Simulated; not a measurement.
# CoMn, PBE: a self-consistent calculation at fixed positions

Program: an electronic-structure code (development build), plane waves with its own PAW datasets. The cell is a known structure type with other elements put in, at an estimated volume, with no exact symmetry. It was generated, and needn't be a real material.

## Input

Lengths are in Å, energies in eV and positions fractional. Keys for the starting density, mixing and convergence are left out.

```yaml
crystal:
  lattice:
    - [2.62898396, 0.12427152, 0.15224874]
    - [-1.20712105, 2.20119256, -0.10974284]
    - [0.12538686, 0.02631427, 4.4263819]
  atoms:
    - { symbol: Co, position: [0.31524577, 0.633138704, 0.229598791], spin: 2.04, spin_axis: [0.0, 0.0, 1.0] }
    - { symbol: Mn, position: [0.697550025, 0.372285879, 0.732111161], spin: 3.07, spin_axis: [1.0, 0.0, 0.0] }
kpoints:
  mp_grid: { grid: [7, 8, 4], shift: [0.0, 0.5, 0.5] }
magnetization:
  noncollinear: true
  spin_orbit: false
scf:
  occupations: { method: fermi_dirac }
hamiltonian:
  pseudopotentials: { kind: paw }
  xc: pbe
basis:
  ecutwfc: 420
```

## Result

The moments were held by a constraint that the input above leaves out: spin_locking {"lock_directions": true}.

- Free energy: -9024.2521 eV per cell, -4512.1260 eV per atom (its zero depends on the PAW datasets)
- Energy extrapolated to zero smearing: -9024.1903 eV per cell
- Valence electrons: 32
- k-points at the start of the run: 112
- Spin: spinor wavefunctions
- Total spin moment of the cell: about (2.4, 0.0, 1.6) μB

Electrons near each atom are the smooth valence density's integral over a sphere (radii in Å: Co 1.39, Mn 1.40). The spheres may overlap, only waves up to 11 Å⁻¹ are summed, and the values aren't ionic charges. The spin moments are the program's own, under a smooth weight round each atom that overlaps its neighbours', so an atom can show some of a neighbour's spin and they needn't add up to the total.

| Atom | Electrons | Spin moment (x, y, z), μB |
|---|---|---|
| Co 1 | 16.61 | 0.02, 0.00, 1.57 |
| Mn 2 | 14.56 | 2.24, 0.00, 0.00 |

Long-wave Fourier components of the smooth valence density, as its integral over the cell times exp(-iG·r), in electrons:

| h k l | d, Å | Re | Im |
|---|---|---|---|
| 0 0 1 | 4.411 | 0.47 | -2.10 |
| 1 0 0 | 2.361 | -7.14 | -1.71 |
| 0 1 0 | 2.256 | -12.8 | 1.78 |
| 0 0 2 | 2.206 | -18.0 | -4.44 |
| 1 -1 0 | 2.175 | -7.88 | 2.10 |
| 1 0 1 | 2.146 | -16.9 | -0.62 |
| 1 0 -1 | 2.023 | 15.6 | -3.29 |
| 0 1 -1 | 2.021 | -12.7 | 0.34 |
| 1 -1 1 | 2.016 | 15.2 | 2.39 |
| 0 1 1 | 1.996 | 12.1 | 2.67 |
| 1 -1 -1 | 1.891 | -14.5 | 1.22 |
| 1 0 2 | 1.672 | 4.44 | 2.74 |
| 1 -1 2 | 1.615 | 6.31 | -0.36 |
| 0 1 -2 | 1.590 | 8.25 | -3.64 |
